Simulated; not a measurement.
# Zr4Rh4, PBE: a self-consistent calculation at fixed positions

Program: an electronic-structure code (development build), plane waves with its own PAW datasets. The cell is disordered. It was generated, and needn't be a real material.

## Input

Lengths are in Å, energies in eV and positions fractional. Keys for the starting density, mixing and convergence are left out.

```yaml
crystal:
  lattice:
    - [5.893366, -0.708152, 0.108485]
    - [-1.001568, 5.573351, 0.198116]
    - [0.387469, 0.023991, 5.06548]
  atoms:
    - { symbol: Zr, position: [0.347321, 0.113865, 0.132644] }
    - { symbol: Zr, position: [0.576593, 0.604404, 0.863235] }
    - { symbol: Zr, position: [0.296389, 0.557084, 0.407114] }
    - { symbol: Zr, position: [0.845947, 0.071004, 0.078619] }
    - { symbol: Rh, position: [0.725444, 0.454639, 0.31993] }
    - { symbol: Rh, position: [0.136525, 0.680836, 0.899941] }
    - { symbol: Rh, position: [0.9836, 0.850737, 0.501387] }
    - { symbol: Rh, position: [0.623216, 0.060863, 0.623988] }
kpoints:
  mp_grid: { grid: [3, 4, 4], shift: [0.5, 0.5, 0.5] }
magnetization:
  spin_polarized: false
scf:
  occupations: { method: fermi_dirac }
  lower_state_search: "off"
hamiltonian:
  pseudopotentials: { kind: paw }
  xc: pbe
basis:
  ecutwfc: 420
```

## Result

- Free energy: -42348.1152 eV per cell, -5293.5144 eV per atom (its zero depends on the PAW datasets)
- Energy extrapolated to zero smearing: -42347.9677 eV per cell
- Valence electrons: 116
- k-points at the start of the run: 24
- Spin: not polarised

Electrons near each atom are the smooth valence density's integral over a sphere (radii in Å: Zr 1.40, Rh 1.40). The spheres may overlap, only waves up to 11 Å⁻¹ are summed, and the values aren't ionic charges.

| Atom | Electrons |
|---|---|
| Zr 1 | 10.14 |
| Zr 2 | 10.15 |
| Zr 3 | 10.01 |
| Zr 4 | 10.04 |
| Rh 5 | 16.37 |
| Rh 6 | 16.20 |
| Rh 7 | 16.30 |
| Rh 8 | 16.20 |

Long-wave Fourier components of the smooth valence density, as its integral over the cell times exp(-iG·r), in electrons:

| h k l | d, Å | Re | Im |
|---|---|---|---|
| 1 0 0 | 5.646 | 0.21 | 10.6 |
| 0 1 0 | 5.410 | 1.41 | 14.3 |
| 0 0 1 | 5.050 | -6.55 | -3.47 |
| 1 -1 0 | 4.655 | -8.55 | -12.5 |
| 1 0 1 | 3.979 | 2.12 | -13.7 |
| 0 1 1 | 3.799 | -17.2 | 6.76 |
| 0 1 -1 | 3.593 | 9.90 | -9.26 |
| 1 0 -1 | 3.581 | -2.94 | -8.75 |
| 1 -1 1 | 3.491 | -13.6 | -4.30 |
| 1 1 0 | 3.432 | 17.5 | 22.2 |
| 1 -1 -1 | 3.358 | 8.12 | 13.0 |
| 1 1 1 | 2.980 | -15.8 | -12.8 |
| 2 -1 0 | 2.876 | 4.55 | -3.40 |
| 2 0 0 | 2.823 | -6.24 | -12.5 |

This state isn't known to be the ground state.
